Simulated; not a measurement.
# Cl2Pr2N2CdI2, r2SCAN: a self-consistent calculation at fixed positions

Program: an electronic-structure code (development build), plane waves with its own PAW datasets. The cell is a stack of two films. It was generated, and needn't be a real material.

## Input

Lengths are in Å, energies in eV and positions fractional. Keys for the starting density, mixing and convergence are left out.

```yaml
crystal:
  lattice:
    - [4.202891, 0.001286, -0.013838]
    - [0.002139, 7.014069, -0.008784]
    - [-0.02898, -0.011061, 8.771213]
  atoms:
    - { symbol: Cl, position: [0.41577, 0.441215, 0.121882] }
    - { symbol: Cl, position: [0.904707, 0.113171, 0.344981] }
    - { symbol: Pr, position: [0.38882, 0.924721, 0.120624] }
    - { symbol: Pr, position: [0.887617, 0.625217, 0.344232] }
    - { symbol: "N", position: [0.902018, 0.780753, 0.12319] }
    - { symbol: "N", position: [0.390501, 0.774687, 0.351989] }
    - { symbol: Cd, position: [0.4702, 0.642278, 0.603548] }
    - { symbol: I, position: [0.945862, 0.895935, 0.753792] }
    - { symbol: I, position: [0.45378, 0.394707, 0.892344] }
kpoints:
  mp_grid: { grid: [4, 3, 2], shift: [0.0, 0.5, 0.0] }
magnetization:
  spin_polarized: false
scf:
  occupations: { method: fermi_dirac }
  lower_state_search: standard
hamiltonian:
  pseudopotentials: { kind: paw }
  xc: r2scan
basis:
  ecutwfc: 500
```

## Result

- Free energy: -40161.4884 eV per cell, -4462.3876 eV per atom (its zero depends on the PAW datasets)
- Energy extrapolated to zero smearing: -40161.2371 eV per cell
- Valence electrons: 104
- k-points at the start of the run: 14
- Spin: not polarised

Electrons near each atom are the smooth valence density's integral over a sphere (radii in Å: Cl 1.28, Pr 1.40, N 1.02, Cd 1.40, I 1.40). The spheres may overlap, only waves up to 11 Å⁻¹ are summed, and the values aren't ionic charges.

| Atom | Electrons |
|---|---|
| Cl 1 | 6.56 |
| Cl 2 | 6.17 |
| Pr 3 | 10.43 |
| Pr 4 | 10.54 |
| N 5 | 4.78 |
| N 6 | 4.76 |
| Cd 7 | 18.71 |
| I 8 | 15.09 |
| I 9 | 15.38 |

Long-wave Fourier components of the smooth valence density, as its integral over the cell times exp(-iG·r), in electrons:

| h k l | d, Å | Re | Im |
|---|---|---|---|
| 0 0 1 | 8.771 | 0.98 | 2.64 |
| 0 1 0 | 7.014 | -8.60 | 29.9 |
| 0 1 -1 | 5.485 | 4.45 | -12.9 |
| 0 1 1 | 5.471 | 3.62 | -20.4 |
| 0 0 2 | 4.386 | -11.6 | -3.32 |
| 1 0 0 | 4.203 | -15.6 | -2.04 |
| 1 0 -1 | 3.800 | -4.99 | -0.20 |
| 1 0 1 | 3.780 | -3.52 | -12.0 |
| 0 1 -2 | 3.723 | -31.4 | -4.09 |
| 0 1 2 | 3.714 | 4.67 | -10.9 |
| 1 1 0 | 3.606 | 22.3 | 6.68 |
| 1 -1 0 | 3.604 | 26.9 | 1.73 |
| 0 2 0 | 3.507 | 2.76 | 7.43 |
| 1 1 -1 | 3.343 | 6.55 | -0.99 |

This state isn't known to be the ground state.
